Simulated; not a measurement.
# F12Bi2Cd, LDA: a self-consistent calculation at fixed positions

Program: an electronic-structure code (development build), plane waves with its own PAW datasets. The cell is a known structure type with other elements put in, at an estimated volume. It was generated, and needn't be a real material.

## Input

Lengths are in Å, energies in eV and positions fractional. Keys for the starting density, mixing and convergence are left out.

```yaml
crystal:
  lattice:
    - [5.230871, 0.0, 0.0]
    - [2.356528, 5.07206, 0.0]
    - [0.167242, 2.298004, 8.654585]
  atoms:
    - { symbol: F, position: [0.323, 0.245, 0.223] }
    - { symbol: F, position: [0.677, 0.755, 0.777] }
    - { symbol: F, position: [0.134, 0.789, 0.286] }
    - { symbol: F, position: [0.866, 0.211, 0.714] }
    - { symbol: F, position: [0.682, 0.764, 0.126] }
    - { symbol: F, position: [0.318, 0.236, 0.874] }
    - { symbol: F, position: [0.771, 0.237, 0.37] }
    - { symbol: F, position: [0.229, 0.763, 0.63] }
    - { symbol: Bi, position: [0.7261, 0.01872, 0.22639] }
    - { symbol: Bi, position: [0.2739, 0.98128, 0.77361] }
    - { symbol: F, position: [0.684, 0.773, 0.427] }
    - { symbol: F, position: [0.316, 0.227, 0.573] }
    - { symbol: F, position: [0.8, 0.25, 0.048] }
    - { symbol: F, position: [0.2, 0.75, 0.952] }
    - { symbol: Cd, position: [0.5, 0.5, 0.5] }
kpoints:
  mp_grid: { grid: [4, 4, 2], shift: [0.5, 0.0, 0.0] }
magnetization:
  spin_polarized: false
scf:
  occupations: { method: fermi_dirac }
  lower_state_search: "off"
hamiltonian:
  pseudopotentials: { kind: paw }
  xc: lda
basis:
  ecutwfc: 420
```

## Result

- Free energy: -41808.4259 eV per cell, -2787.2284 eV per atom (its zero depends on the PAW datasets)
- Energy extrapolated to zero smearing: -41808.4259 eV per cell
- Valence electrons: 134
- k-points at the start of the run: 16
- Spin: not polarised

Electrons near each atom are the smooth valence density's integral over a sphere (radii in Å: F 0.96, Bi 1.40, Cd 1.40). The spheres may overlap, only waves up to 11 Å⁻¹ are summed, and the values aren't ionic charges.

| Atom | Electrons |
|---|---|
| F 1 | 6.66 |
| F 2 | 6.66 |
| F 3 | 6.68 |
| F 4 | 6.68 |
| F 5 | 6.66 |
| F 6 | 6.66 |
| F 7 | 6.69 |
| F 8 | 6.69 |
| Bi 9 | 13.49 |
| Bi 10 | 13.49 |
| F 11 | 6.70 |
| F 12 | 6.70 |
| F 13 | 6.65 |
| F 14 | 6.65 |
| Cd 15 | 18.72 |

Long-wave Fourier components of the smooth valence density, as its integral over the cell times exp(-iG·r), in electrons:

| h k l | d, Å | Re | Im |
|---|---|---|---|
| 0 0 1 | 8.655 | -14.4 | 0.00 |
| 0 1 0 | 4.902 | 12.7 | 0.00 |
| 0 1 1 | 4.830 | 16.0 | 0.00 |
| 1 0 0 | 4.723 | -21.6 | 0.00 |
| 1 1 0 | 4.502 | 15.7 | 0.00 |
| 0 0 2 | 4.327 | -9.67 | 0.00 |
| 1 0 -1 | 4.320 | -9.40 | 0.00 |
| 1 1 1 | 4.257 | 9.65 | 0.00 |
| 1 0 1 | 3.991 | 40.2 | 0.00 |
| 0 1 -1 | 3.862 | 17.2 | 0.00 |
| 1 1 -1 | 3.775 | -37.3 | 0.00 |
| 0 1 2 | 3.758 | -36.8 | 0.00 |
| 1 1 2 | 3.376 | 18.7 | 0.00 |
| 1 0 -2 | 3.351 | -16.0 | 0.00 |

This state isn't known to be the ground state.
